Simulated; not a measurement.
# Mo2Co6, r2SCAN with spin-orbit coupling: a self-consistent calculation at fixed positions

Program: an electronic-structure code (development build), plane waves with its own PAW datasets. The cell is strained, with displaced atoms. It was generated, and needn't be a real material.

## Input

Lengths are in Å, energies in eV and positions fractional. Keys for the starting density, mixing and convergence are left out.

```yaml
crystal:
  lattice:
    - [5.113769, 0.001, 0.000942]
    - [-2.556018, 4.431406, 0.000126]
    - [0.000756, 0.000553, 4.105975]
  atoms:
    - { symbol: Mo, position: [0.333213, 0.641434, 0.294919], spin: 2, spin_axis: [1.0, 0.0002, 0.00018] }
    - { symbol: Mo, position: [0.583895, 0.280857, 0.663844], spin: 2, spin_axis: [1.0, 0.0002, 0.00018] }
    - { symbol: Co, position: [0.773393, 0.608386, 0.264122], spin: 3, spin_axis: [1.0, 0.0002, 0.00018] }
    - { symbol: Co, position: [0.160195, 0.835434, 0.744617], spin: 3, spin_axis: [1.0, 0.0002, 0.00018] }
    - { symbol: Co, position: [0.243024, 0.117384, 0.305946], spin: 3, spin_axis: [1.0, 0.0002, 0.00018] }
    - { symbol: Co, position: [0.188325, 0.364813, 0.738721], spin: 3, spin_axis: [1.0, 0.0002, 0.00018] }
    - { symbol: Co, position: [0.844855, 0.13035, 0.254896], spin: 3, spin_axis: [1.0, 0.0002, 0.00018] }
    - { symbol: Co, position: [0.725978, 0.907062, 0.743991], spin: 3, spin_axis: [1.0, 0.0002, 0.00018] }
kpoints:
  mp_grid: { grid: [4, 4, 5], shift: [0.0, 0.0, 0.0] }
magnetization:
  noncollinear: true
  spin_orbit: true
scf:
  occupations: { method: gaussian, width: 0.0169 }
hamiltonian:
  pseudopotentials: { kind: paw_fr }
  xc: r2scan
basis:
  ecutwfc: 500
```

## Result

- Free energy: -40700.0274 eV per cell, -5087.5034 eV per atom (its zero depends on the PAW datasets)
- Energy extrapolated to zero smearing: -40700.0271 eV per cell
- Valence electrons: 130
- k-points at the start of the run: 80
- Spin: spinor wavefunctions
- Total spin moment of the cell: about (3.5, 0.0, 0.0) μB

Electrons near each atom are the smooth valence density's integral over a sphere (radii in Å: Mo 1.40, Co 1.39). The spheres may overlap, only waves up to 11 Å⁻¹ are summed, and the values aren't ionic charges. The spin moments are the program's own, under a smooth weight round each atom that overlaps its neighbours', so an atom can show some of a neighbour's spin and they needn't add up to the total.

| Atom | Electrons | Spin moment (x, y, z), μB |
|---|---|---|
| Mo 1 | 13.09 | -0.11, 0.00, 0.00 |
| Mo 2 | 13.39 | -0.14, 0.00, 0.00 |
| Co 3 | 17.37 | -0.32, 0.00, 0.00 |
| Co 4 | 17.33 | 1.14, 0.00, 0.00 |
| Co 5 | 17.92 | 0.84, 0.00, 0.00 |
| Co 6 | 17.62 | -0.29, 0.00, 0.00 |
| Co 7 | 17.49 | 1.28, 0.00, 0.00 |
| Co 8 | 17.22 | 1.35, 0.00, 0.00 |

Long-wave Fourier components of the smooth valence density, as its integral over the cell times exp(-iG·r), in electrons:

| h k l | d, Å | Re | Im |
|---|---|---|---|
| 0 1 0 | 4.432 | 10.9 | -3.82 |
| 1 0 0 | 4.430 | 7.93 | -3.31 |
| 1 -1 0 | 4.429 | 13.5 | 4.53 |
| 0 0 1 | 4.106 | -16.7 | -0.17 |
| 0 1 1 | 3.012 | -5.85 | 9.32 |
| 1 0 1 | 3.012 | 14.8 | 1.68 |
| 0 1 -1 | 3.012 | 4.86 | 0.32 |
| 1 -1 1 | 3.011 | -7.23 | -1.72 |
| 1 0 -1 | 3.011 | -7.79 | 5.39 |
| 1 -1 -1 | 3.011 | 3.41 | 10.9 |
| 1 1 0 | 2.559 | -1.09 | 3.61 |
| 1 -2 0 | 2.558 | -9.74 | 8.68 |
| 2 -1 0 | 2.557 | -7.84 | 4.53 |
| 0 2 0 | 2.216 | -5.47 | -4.99 |

This state isn't known to be the ground state.
